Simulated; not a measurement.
# K2SeCl6, a composed functional: a self-consistent calculation at fixed positions

Program: an electronic-structure code (development build), plane waves with its own PAW datasets. The cell is a known structure type with other elements put in, then strained and with its atoms displaced. It was generated, and needn't be a real material.

## Input

Lengths are in Å, energies in eV and positions fractional. Keys for the starting density, mixing and convergence are left out.

```yaml
crystal:
  lattice:
    - [-0.073546, 4.951692, 4.763571]
    - [4.871059, 0.07045, 4.619575]
    - [4.928074, 4.86471, 0.013435]
  atoms:
    - { symbol: K, position: [0.258385, 0.250136, 0.254154] }
    - { symbol: K, position: [0.748643, 0.743615, 0.753198] }
    - { symbol: Se, position: [0.997281, 0.005001, 0.0066] }
    - { symbol: Cl, position: [0.741899, 0.2391, 0.254557] }
    - { symbol: Cl, position: [0.244827, 0.752709, 0.242022] }
    - { symbol: Cl, position: [0.248356, 0.757012, 0.748364] }
    - { symbol: Cl, position: [0.764775, 0.236346, 0.753928] }
    - { symbol: Cl, position: [0.243089, 0.239754, 0.752228] }
    - { symbol: Cl, position: [0.754382, 0.753321, 0.247354] }
kpoints:
  mp_grid: { grid: [3, 4, 3], shift: [0.0, 0.5, 0.0] }
magnetization:
  spin_polarized: false
scf:
  occupations: { method: fermi_dirac }
  lower_state_search: "off"
hamiltonian:
  pseudopotentials: { kind: paw }
  xc: { exchange: r2scan, correlation: pbesol }
basis:
  ecutwfc: 500
```

## Result

- Free energy: -15105.9109 eV per cell, -1678.4345 eV per atom (its zero depends on the PAW datasets)
- Energy extrapolated to zero smearing: -15105.9109 eV per cell
- Valence electrons: 76
- k-points at the start of the run: 18
- Spin: not polarised

Electrons near each atom are the smooth valence density's integral over a sphere (radii in Å: K 1.40, Se 1.40, Cl 1.28). The spheres may overlap, only waves up to 11 Å⁻¹ are summed, and the values aren't ionic charges.

| Atom | Electrons |
|---|---|
| K 1 | 7.81 |
| K 2 | 7.80 |
| Se 3 | 15.01 |
| Cl 4 | 6.23 |
| Cl 5 | 6.25 |
| Cl 6 | 6.21 |
| Cl 7 | 6.25 |
| Cl 8 | 6.29 |
| Cl 9 | 6.27 |

Long-wave Fourier components of the smooth valence density, as its integral over the cell times exp(-iG·r), in electrons:

| h k l | d, Å | Re | Im |
|---|---|---|---|
| 1 0 0 | 5.694 | 14.3 | 0.21 |
| 1 1 1 | 5.579 | 16.5 | -0.63 |
| 0 0 1 | 5.556 | 14.1 | -0.53 |
| 0 1 0 | 5.467 | 15.1 | -0.32 |
| 0 1 1 | 4.935 | 10.3 | -0.19 |
| 1 0 1 | 4.871 | 10.4 | 0.82 |
| 1 1 0 | 4.682 | 10.2 | 0.03 |
| 1 -1 0 | 3.471 | 14.3 | 0.36 |
| 1 1 2 | 3.462 | 14.2 | -1.86 |
| 1 0 -1 | 3.443 | 14.2 | -0.06 |
| 2 1 1 | 3.432 | 14.2 | -0.67 |
| 1 2 1 | 3.352 | 14.2 | -1.44 |
| 0 1 -1 | 3.321 | 14.1 | 0.42 |
| 1 -1 -1 | 2.992 | 11.1 | 0.89 |

This state isn't known to be the ground state.
